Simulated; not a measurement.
# Si2Zr2O8, PBE: a self-consistent calculation at fixed positions

Program: an electronic-structure code (development build), plane waves with its own PAW datasets. The cell matches entry 9002560 of the Crystallography Open Database, at 1.042 times its volume per atom.

## Input

Lengths are in Å, energies in eV and positions fractional. Keys for the starting density, mixing and convergence are left out.

```yaml
crystal:
  lattice:
    - [-3.363577, 3.363577, 3.035862]
    - [3.363577, -3.363577, 3.035862]
    - [3.363577, 3.363577, -3.035862]
  atoms:
    - { symbol: Si, position: [0.375, 0.625, 0.75] }
    - { symbol: Si, position: [0.625, 0.375, 0.25] }
    - { symbol: Zr, position: [0.875, 0.125, 0.75] }
    - { symbol: Zr, position: [0.125, 0.875, 0.25] }
    - { symbol: O, position: [0.2627, 0.1964, 0.0663] }
    - { symbol: O, position: [0.1964, 0.6301, 0.9337] }
    - { symbol: O, position: [0.6301, 0.1964, 0.4337] }
    - { symbol: O, position: [0.1964, 0.2627, 0.5663] }
    - { symbol: O, position: [0.7373, 0.8036, 0.9337] }
    - { symbol: O, position: [0.8036, 0.7373, 0.4337] }
    - { symbol: O, position: [0.3699, 0.8036, 0.5663] }
    - { symbol: O, position: [0.8036, 0.3699, 0.0663] }
kpoints:
  mp_grid: { grid: [4, 4, 4], shift: [0.5, 0.5, 0.5] }
magnetization:
  spin_polarized: false
scf:
  occupations: { method: fermi_dirac }
  lower_state_search: "off"
hamiltonian:
  pseudopotentials: { kind: paw }
  xc: pbe
basis:
  ecutwfc: 420
```

## Result

- Free energy: -14196.3877 eV per cell, -1183.0323 eV per atom (its zero depends on the PAW datasets)
- Energy extrapolated to zero smearing: -14196.3877 eV per cell
- Valence electrons: 80
- k-points at the start of the run: 11
- Spin: not polarised

Electrons near each atom are the smooth valence density's integral over a sphere (radii in Å: Si 1.40, Zr 1.40, O 0.95). The spheres may overlap, only waves up to 11 Å⁻¹ are summed, and the values aren't ionic charges.

| Atom | Electrons |
|---|---|
| Si 1 | 6.99 |
| Si 2 | 6.99 |
| Zr 3 | 9.99 |
| Zr 4 | 9.99 |
| O 5 | 5.85 |
| O 6 | 5.85 |
| O 7 | 5.85 |
| O 8 | 5.85 |
| O 9 | 5.85 |
| O 10 | 5.85 |
| O 11 | 5.85 |
| O 12 | 5.85 |

Long-wave Fourier components of the smooth valence density, as its integral over the cell times exp(-iG·r), in electrons:

| h k l | d, Å | Re | Im |
|---|---|---|---|
| 1 0 -1 | 4.507 | 7.62 | 0.00 |
| 0 1 0 | 4.507 | 7.62 | 0.00 |
| 0 1 -1 | 4.507 | -7.62 | 0.00 |
| 1 0 0 | 4.507 | 7.62 | 0.00 |
| 1 -1 -1 | 3.364 | 21.7 | 0.00 |
| 1 -1 1 | 3.364 | -21.7 | 0.00 |
| 2 -1 -1 | 2.696 | -3.86 | 0.00 |
| 0 1 1 | 2.696 | -3.86 | 0.00 |
| 0 1 -2 | 2.696 | 3.86 | 0.00 |
| 1 0 1 | 2.696 | 3.86 | 0.00 |
| 1 0 -2 | 2.696 | 3.86 | 0.00 |
| 1 -2 0 | 2.696 | 3.86 | 0.00 |
| 1 -2 1 | 2.696 | 3.86 | 0.00 |
| 2 -1 0 | 2.696 | 3.86 | 0.00 |

This state isn't known to be the ground state.
